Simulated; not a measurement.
# La2Au2Ge2Zn2Tb2Eu, r2SCAN: a self-consistent calculation at fixed positions

Program: an electronic-structure code (development build), plane waves with its own PAW datasets. The cell is a stack of two films. It was generated, and needn't be a real material.

## Input

Lengths are in Å, energies in eV and positions fractional. Keys for the starting density, mixing and convergence are left out.

```yaml
crystal:
  lattice:
    - [4.578874, -0.006257, 0.000252]
    - [-2.284016, -3.955902, 0.002251]
    - [0.000934, -0.010172, 16.964321]
  atoms:
    - { symbol: La, position: [0.052117, 0.107568, 0.062364] }
    - { symbol: La, position: [0.052894, 0.117563, 0.289527] }
    - { symbol: Au, position: [0.726839, 0.421647, 0.157832] }
    - { symbol: Au, position: [0.390097, 0.77519, 0.395383] }
    - { symbol: Ge, position: [0.697761, 0.446507, 0.406625] }
    - { symbol: Ge, position: [0.434491, 0.839651, 0.176203] }
    - { symbol: Zn, position: [0.729642, 0.743863, 0.851248] }
    - { symbol: Zn, position: [0.455979, 0.124411, 0.730246] }
    - { symbol: Tb, position: [0.434828, 0.040447, 0.908465] }
    - { symbol: Tb, position: [0.724285, 0.738857, 0.678586] }
    - { symbol: Eu, position: [0.12755, 0.401133, 0.545164] }
kpoints:
  mp_grid: { grid: [5, 5, 1], shift: [0.0, 0.0, 0.0] }
magnetization:
  spin_polarized: false
scf:
  occupations: { method: fermi_dirac }
  lower_state_search: standard
hamiltonian:
  pseudopotentials: { kind: paw }
  xc: r2scan
basis:
  ecutwfc: 500
```

## Result

- Free energy: -82790.8131 eV per cell, -7526.4376 eV per atom (its zero depends on the PAW datasets)
- Energy extrapolated to zero smearing: -82790.4844 eV per cell
- Valence electrons: 167
- k-points at the start of the run: 13
- Spin: not polarised

Electrons near each atom are the smooth valence density's integral over a sphere (radii in Å: La 1.40, Au 1.40, Ge 1.40, Zn 1.40, Tb 1.40, Eu 1.40). The spheres may overlap, only waves up to 11 Å⁻¹ are summed, and the values aren't ionic charges.

| Atom | Electrons |
|---|---|
| La 1 | 8.21 |
| La 2 | 8.15 |
| Au 3 | 18.03 |
| Au 4 | 17.99 |
| Ge 5 | 12.95 |
| Ge 6 | 13.14 |
| Zn 7 | 11.26 |
| Zn 8 | 11.25 |
| Tb 9 | 16.83 |
| Tb 10 | 16.88 |
| Eu 11 | 14.69 |

Long-wave Fourier components of the smooth valence density, as its integral over the cell times exp(-iG·r), in electrons:

| h k l | d, Å | Re | Im |
|---|---|---|---|
| 0 0 1 | 16.964 | -5.53 | -8.53 |
| 0 0 2 | 8.482 | -12.2 | 2.47 |
| 0 0 3 | 5.655 | -13.6 | -13.2 |
| 0 0 4 | 4.241 | -37.7 | 38.3 |
| 1 0 0 | 3.969 | -33.1 | 14.0 |
| 1 -1 0 | 3.959 | -8.11 | -7.66 |
| 0 1 0 | 3.959 | 3.11 | 11.8 |
| 1 0 1 | 3.865 | -13.5 | 1.97 |
| 1 0 -1 | 3.864 | -0.93 | 10.9 |
| 0 1 1 | 3.856 | 20.0 | 8.35 |
| 1 -1 -1 | 3.856 | -6.22 | -38.8 |
| 1 -1 1 | 3.855 | 3.13 | 2.13 |
| 0 1 -1 | 3.854 | 30.3 | -19.3 |
| 1 0 2 | 3.595 | 22.3 | -34.8 |

This state isn't known to be the ground state.
